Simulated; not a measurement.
# Pd3VFe4Sn2, r2SCAN: a self-consistent calculation at fixed positions

Program: an electronic-structure code (development build), plane waves with its own PAW datasets. The cell is a stack of two films. It was generated, and needn't be a real material.

## Input

Lengths are in Å, energies in eV and positions fractional. Keys for the starting density, mixing and convergence are left out.

```yaml
crystal:
  lattice:
    - [5.293646, 0.021052, 0.034297]
    - [0.01769, 4.470413, -0.00257]
    - [0.042669, -0.003805, 6.64633]
  atoms:
    - { symbol: Pd, position: [0.427867, 0.997789, 0.174407] }
    - { symbol: Pd, position: [0.192074, 0.515558, 0.185405] }
    - { symbol: Pd, position: [0.688164, 0.507064, 0.182913] }
    - { symbol: V, position: [0.922674, 0.982742, 0.186406] }
    - { symbol: Fe, position: [0.195687, 0.053217, 0.529805] }
    - { symbol: Fe, position: [0.690827, 0.555322, 0.678996] }
    - { symbol: Fe, position: [0.942284, 0.043071, 0.858572] }
    - { symbol: Fe, position: [0.44813, 0.040653, 0.863532] }
    - { symbol: Sn, position: [0.688931, 0.040909, 0.518393] }
    - { symbol: Sn, position: [0.210161, 0.542859, 0.706943] }
kpoints:
  mp_grid: { grid: [4, 4, 3], shift: [0.5, 0.0, 0.0] }
magnetization:
  spin_polarized: false
scf:
  occupations: { method: gaussian, width: 0.0348 }
  lower_state_search: "off"
hamiltonian:
  pseudopotentials: { kind: paw }
  xc: r2scan
basis:
  ecutwfc: 500
```

## Result

- Free energy: -53885.8978 eV per cell, -5388.5898 eV per atom (its zero depends on the PAW datasets)
- Energy extrapolated to zero smearing: -53885.8913 eV per cell
- Valence electrons: 159
- k-points at the start of the run: 24
- Spin: not polarised

Electrons near each atom are the smooth valence density's integral over a sphere (radii in Å: Pd 1.40, V 1.40, Fe 1.40, Sn 1.40). The spheres may overlap, only waves up to 11 Å⁻¹ are summed, and the values aren't ionic charges.

| Atom | Electrons |
|---|---|
| Pd 1 | 17.90 |
| Pd 2 | 17.42 |
| Pd 3 | 17.41 |
| V 4 | 12.51 |
| Fe 5 | 15.82 |
| Fe 6 | 15.67 |
| Fe 7 | 15.76 |
| Fe 8 | 16.08 |
| Sn 9 | 12.68 |
| Sn 10 | 12.42 |

Long-wave Fourier components of the smooth valence density, as its integral over the cell times exp(-iG·r), in electrons:

| h k l | d, Å | Re | Im |
|---|---|---|---|
| 0 0 1 | 6.646 | 7.79 | -3.18 |
| 1 0 0 | 5.293 | -6.54 | -1.88 |
| 0 1 0 | 4.470 | 22.0 | -3.34 |
| 1 0 1 | 4.167 | -4.34 | 1.50 |
| 1 0 -1 | 4.115 | 0.12 | -2.39 |
| 0 1 -1 | 3.711 | -1.19 | -5.43 |
| 0 1 1 | 3.707 | 4.06 | 7.40 |
| 1 1 0 | 3.429 | -3.55 | -6.68 |
| 1 -1 0 | 3.402 | 2.12 | -5.43 |
| 0 0 2 | 3.323 | -30.0 | -31.7 |
| 1 1 1 | 3.056 | 2.28 | 8.20 |
| 1 -1 1 | 3.040 | -7.02 | 9.30 |
| 1 1 -1 | 3.038 | -4.62 | 2.84 |
| 1 -1 -1 | 3.017 | -6.44 | -3.25 |

This state isn't known to be the ground state.
